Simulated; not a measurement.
# CaMg2Sb2, a composed functional: a self-consistent calculation at fixed positions

Program: an electronic-structure code (development build), plane waves with its own PAW datasets. The cell is strained, with displaced atoms. It was generated, and needn't be a real material.

## Input

Lengths are in Å, energies in eV and positions fractional. Keys for the starting density, mixing and convergence are left out.

```yaml
crystal:
  lattice:
    - [4.857667, 0.066901, 0.038963]
    - [-2.370895, 4.113803, -0.029778]
    - [0.063378, -0.019339, 7.78597]
  atoms:
    - { symbol: Ca, position: [0.00329, 0.998586, 0.002068] }
    - { symbol: Mg, position: [0.326794, 0.667888, 0.629225] }
    - { symbol: Mg, position: [0.662344, 0.332364, 0.367931] }
    - { symbol: Sb, position: [0.333944, 0.66186, 0.24986] }
    - { symbol: Sb, position: [0.673746, 0.34145, 0.747227] }
kpoints:
  mp_grid: { grid: [3, 3, 1], shift: [0, 0, 0] }
magnetization:
  spin_polarized: false
scf:
  occupations: { method: fermi_dirac }
hamiltonian:
  pseudopotentials: { kind: paw }
  xc: { exchange: pbesol, correlation: pbesol, exx: { coeff: 0.331 } }
basis:
  ecutwfc: 420
```

## Result

The hybrid ran on the mesh above. Its free energy and density were then corrected to a 4×4×3 mesh, by adding the change that a PBEsol run showed between the two meshes.

- Free energy: -18524.7583 eV per cell, -3704.9517 eV per atom (its zero depends on the PAW datasets)
- Valence electrons: 60
- k-points at the start of the run: 5
- Spin: not polarised

Electrons near each atom are the smooth valence density's integral over a sphere (radii in Å: Ca 1.40, Mg 1.40, Sb 1.40). The spheres may overlap, only waves up to 11 Å⁻¹ are summed, and the values aren't ionic charges.

| Atom | Electrons |
|---|---|
| Ca 1 | 8.24 |
| Mg 2 | 8.79 |
| Mg 3 | 8.79 |
| Sb 4 | 13.22 |
| Sb 5 | 13.21 |

Long-wave Fourier components of the smooth valence density, as the integral over the cell of the density times exp(-iG·r), in electrons:

| h k l | d, Å | Re | Im |
|---|---|---|---|
| 0 0 1 | 7.785 | -4.03 | -0.22 |
| 1 0 0 | 4.242 | -11.9 | -0.14 |
| 0 1 0 | 4.146 | -13.0 | 0.20 |
| 1 -1 0 | 4.140 | -12.1 | -0.33 |
| 0 0 2 | 3.893 | -16.0 | -0.59 |
| 1 0 1 | 3.743 | 3.01 | 0.70 |
| 1 0 -1 | 3.707 | 20.3 | -0.79 |
| 1 -1 1 | 3.681 | 20.4 | -0.55 |
| 0 1 -1 | 3.667 | 3.75 | 0.34 |
| 0 1 1 | 3.651 | 19.4 | -0.08 |
| 1 -1 -1 | 3.631 | 3.20 | 0.69 |
| 1 0 2 | 2.885 | 2.39 | -0.91 |
| 1 -1 2 | 2.860 | 25.6 | 0.39 |
| 1 0 -2 | 2.852 | 25.6 | -0.09 |

This state isn't known to be the ground state.
